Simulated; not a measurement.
# Gd2S8Cs2, LDA: a self-consistent calculation at fixed positions

Program: an electronic-structure code (development build), plane waves with its own PAW datasets. The cell is a known structure type with other elements put in, then strained and with its atoms displaced. It was generated, and needn't be a real material.

## Input

Lengths are in Å, energies in eV and positions fractional. Keys for the starting density, mixing and convergence are left out.

```yaml
crystal:
  lattice:
    - [6.129657, 0.004284, 0.06276]
    - [0.004284, 6.249759, 0.009316]
    - [0.085979, 0.012762, 8.790842]
  atoms:
    - { symbol: Gd, position: [0.254941, 0.226632, 0.464624] }
    - { symbol: Gd, position: [0.735528, 0.773631, 0.521249] }
    - { symbol: S, position: [0.592041, 0.082267, 0.292036] }
    - { symbol: S, position: [0.403694, 0.656528, 0.323449] }
    - { symbol: S, position: [0.904139, 0.413798, 0.285929] }
    - { symbol: S, position: [0.095372, 0.907675, 0.349567] }
    - { symbol: S, position: [0.600802, 0.370533, 0.704736] }
    - { symbol: S, position: [0.42056, 0.9397, 0.68584] }
    - { symbol: S, position: [0.874867, 0.081961, 0.716158] }
    - { symbol: S, position: [0.123103, 0.578374, 0.702735] }
    - { symbol: Cs, position: [0.297272, 0.258577, 0.029283] }
    - { symbol: Cs, position: [0.755841, 0.778043, 0.004666] }
kpoints:
  mp_grid: { grid: [3, 3, 2], shift: [0.5, 0.0, 0.5] }
magnetization:
  spin_polarized: false
scf:
  occupations: { method: cold, width: 0.0643 }
  lower_state_search: "off"
hamiltonian:
  pseudopotentials: { kind: paw }
  xc: lda
basis:
  ecutwfc: 420
```

## Result

- Free energy: -36215.3693 eV per cell, -3017.9474 eV per atom (its zero depends on the PAW datasets)
- Energy extrapolated to zero smearing: -36215.3530 eV per cell
- Valence electrons: 102
- k-points at the start of the run: 9
- Spin: not polarised

Electrons near each atom are the smooth valence density's integral over a sphere (radii in Å: Gd 1.40, S 1.32, Cs 1.40). The spheres may overlap, only waves up to 11 Å⁻¹ are summed, and the values aren't ionic charges.

| Atom | Electrons |
|---|---|
| Gd 1 | 15.87 |
| Gd 2 | 15.84 |
| S 3 | 5.13 |
| S 4 | 5.08 |
| S 5 | 5.02 |
| S 6 | 5.24 |
| S 7 | 5.01 |
| S 8 | 5.10 |
| S 9 | 5.08 |
| S 10 | 4.97 |
| Cs 11 | 6.69 |
| Cs 12 | 6.69 |

Long-wave Fourier components of the smooth valence density, as its integral over the cell times exp(-iG·r), in electrons:

| h k l | d, Å | Re | Im |
|---|---|---|---|
| 0 0 1 | 8.790 | -32.1 | -2.17 |
| 0 1 0 | 6.250 | 7.93 | -0.15 |
| 1 0 0 | 6.129 | -4.86 | 0.75 |
| 0 1 1 | 5.100 | -8.54 | -2.24 |
| 0 1 -1 | 5.086 | -1.85 | -2.03 |
| 1 0 1 | 5.075 | -5.15 | 1.60 |
| 1 0 -1 | 4.981 | 6.77 | 2.30 |
| 0 0 2 | 4.395 | 10.7 | 2.00 |
| 1 1 0 | 4.379 | -28.5 | 2.99 |
| 1 -1 0 | 4.373 | 23.3 | 1.15 |
| 1 1 1 | 3.945 | 8.77 | 6.33 |
| 1 -1 1 | 3.934 | -13.4 | -2.07 |
| 1 -1 -1 | 3.896 | -11.3 | 0.64 |
| 1 1 -1 | 3.894 | 16.6 | 0.67 |

This state isn't known to be the ground state.
